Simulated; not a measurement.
# Li3SnSi2Ba2, HSE06: a self-consistent calculation at fixed positions

Program: an electronic-structure code (development build), plane waves with its own PAW datasets. The cell is a crystal's, with a point defect. It was generated, and needn't be a real material.

## Input

Lengths are in Å, energies in eV and positions fractional. Keys for the starting density, mixing and convergence are left out.

```yaml
crystal:
  lattice:
    - [4.893575, 0.049277, 0.048478]
    - [0.070172, 6.80327, -0.087042]
    - [0.063922, -0.080595, 6.37455]
  atoms:
    - { symbol: Li, position: [0.998927, 0.236777, 0.599049] }
    - { symbol: Li, position: [0.071376, 0.763007, 0.606702] }
    - { symbol: Li, position: [0.504263, 0.263434, 0.43461] }
    - { symbol: Sn, position: [0.497492, 0.74038, 0.366599] }
    - { symbol: Si, position: [0.987316, 0.51526, 0.316257] }
    - { symbol: Si, position: [0.542334, 0.942979, 0.698233] }
    - { symbol: Ba, position: [0.994113, 0.981175, 0.093608] }
    - { symbol: Ba, position: [0.455623, 0.503111, 0.861534] }
kpoints:
  mp_grid: { grid: [2, 2, 2], shift: [0, 0, 0] }
magnetization:
  spin_polarized: false
scf:
  occupations: { method: fermi_dirac }
hamiltonian:
  pseudopotentials: { kind: paw }
  xc: hse06
basis:
  ecutwfc: 420
```

## Result

The hybrid ran on the mesh above. Its free energy and density were then corrected to a 4×3×3 mesh, by adding the change that a PBE run showed between the two meshes.

- Free energy: -19825.4167 eV per cell, -2478.1771 eV per atom (its zero depends on the PAW datasets)
- Valence electrons: 51
- k-points at the start of the run: 8
- Spin: not polarised

Electrons near each atom are the smooth valence density's integral over a sphere (radii in Å: Li 1.40, Sn 1.40, Si 1.40, Ba 1.40). The spheres may overlap, only waves up to 11 Å⁻¹ are summed, and the values aren't ionic charges.

| Atom | Electrons |
|---|---|
| Li 1 | 2.60 |
| Li 2 | 2.87 |
| Li 3 | 2.57 |
| Sn 4 | 12.37 |
| Si 5 | 3.03 |
| Si 6 | 3.17 |
| Ba 7 | 7.37 |
| Ba 8 | 7.38 |

Long-wave Fourier components of the smooth valence density, as its integral over the cell times exp(-iG·r), in electrons:

| h k l | d, Å | Re | Im |
|---|---|---|---|
| 0 1 0 | 6.801 | -0.76 | 12.4 |
| 0 0 1 | 6.372 | -5.79 | -5.30 |
| 1 0 0 | 4.892 | -8.75 | -1.71 |
| 0 1 -1 | 4.711 | -5.10 | -2.08 |
| 0 1 1 | 4.591 | 8.46 | -7.24 |
| 1 1 0 | 4.011 | 8.25 | -6.33 |
| 1 -1 0 | 3.933 | 6.20 | 9.95 |
| 1 0 1 | 3.919 | 7.44 | 0.32 |
| 1 0 -1 | 3.843 | 4.87 | -0.82 |
| 0 2 0 | 3.400 | -3.87 | 0.89 |
| 1 1 1 | 3.397 | -0.73 | 6.51 |
| 1 -1 1 | 3.394 | 10.9 | -3.68 |
| 1 1 -1 | 3.392 | 11.7 | 4.74 |
| 1 -1 -1 | 3.301 | 2.95 | -4.09 |

This state isn't known to be the ground state.
